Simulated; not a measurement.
# Mn3Gd3Pt3, PBE: a self-consistent calculation at fixed positions

Program: an electronic-structure code (development build), plane waves with its own PAW datasets. The cell is a known structure type with other elements put in, at an estimated volume. It was generated, and needn't be a real material.

## Input

Lengths are in Å, energies in eV and positions fractional. Keys for the starting density, mixing and convergence are left out.

```yaml
crystal:
  lattice:
    - [7.3530263, 0.0, 0.0]
    - [-3.67651315, 6.36791068, 0.0]
    - [0.0, 0.0, 4.07525062]
  atoms:
    - { symbol: Mn, position: [0.7553, 0.0, 0.5] }
    - { symbol: Mn, position: [0.2447, 0.2447, 0.5] }
    - { symbol: Mn, position: [0.0, 0.7553, 0.5] }
    - { symbol: Gd, position: [0.41136, 0.0, 0.0] }
    - { symbol: Gd, position: [0.58864, 0.58864, 0.0] }
    - { symbol: Gd, position: [0.0, 0.41136, 0.0] }
    - { symbol: Pt, position: [0.0, 0.0, 0.0] }
    - { symbol: Pt, position: [0.3333, 0.6667, 0.5] }
    - { symbol: Pt, position: [0.6667, 0.3333, 0.5] }
kpoints:
  mp_grid: { grid: [3, 3, 5], shift: [0.0, 0.0, 0.0] }
magnetization:
  spin_polarized: true
scf:
  occupations: { method: fermi_dirac }
hamiltonian:
  pseudopotentials: { kind: paw }
  xc: pbe
basis:
  ecutwfc: 420
```

## Result

- Free energy: -77267.9414 eV per cell, -8585.3268 eV per atom (its zero depends on the PAW datasets)
- Energy extrapolated to zero smearing: -77267.7746 eV per cell
- Valence electrons: 153
- k-points at the start of the run: 23 (the crystal's symmetry wasn't imposed)
- Spin: collinear
- Total spin moment of the cell: about -17.5 μB

Electrons near each atom are the smooth valence density's integral over a sphere (radii in Å: Mn 1.40, Gd 1.40, Pt 1.40). The spheres may overlap, only waves up to 11 Å⁻¹ are summed, and the values aren't ionic charges. The spin moments are the program's own, from other spheres that don't overlap.

| Atom | Electrons | Spin moment, μB |
|---|---|---|
| Mn 1 | 14.09 | -3.87 |
| Mn 2 | 14.10 | 3.82 |
| Mn 3 | 14.10 | 3.82 |
| Gd 4 | 15.73 | -6.99 |
| Gd 5 | 15.72 | -7.00 |
| Gd 6 | 15.72 | -7.00 |
| Pt 7 | 17.04 | 0.10 |
| Pt 8 | 17.01 | 0.04 |
| Pt 9 | 17.01 | 0.04 |

Long-wave Fourier components of the smooth valence density, as its integral over the cell times exp(-iG·r), in electrons:

| h k l | d, Å | Re | Im |
|---|---|---|---|
| 0 1 0 | 6.368 | 3.72 | 0.00 |
| 1 0 0 | 6.368 | 3.72 | 0.00 |
| 1 -1 0 | 6.368 | 3.70 | 0.00 |
| 0 0 1 | 4.075 | -11.0 | 0.00 |
| 1 1 0 | 3.676 | 12.3 | -1.45 |
| 1 -2 0 | 3.676 | 12.3 | -1.45 |
| 2 -1 0 | 3.676 | 12.4 | 1.45 |
| 0 1 1 | 3.433 | 4.44 | 0.00 |
| 0 1 -1 | 3.433 | 4.44 | 0.00 |
| 1 0 1 | 3.433 | 4.42 | 0.01 |
| 1 0 -1 | 3.433 | 4.42 | 0.01 |
| 1 -1 1 | 3.433 | 4.44 | 0.01 |
| 1 -1 -1 | 3.433 | 4.44 | 0.01 |
| 0 2 0 | 3.184 | 9.89 | 0.00 |

This state isn't known to be the ground state.
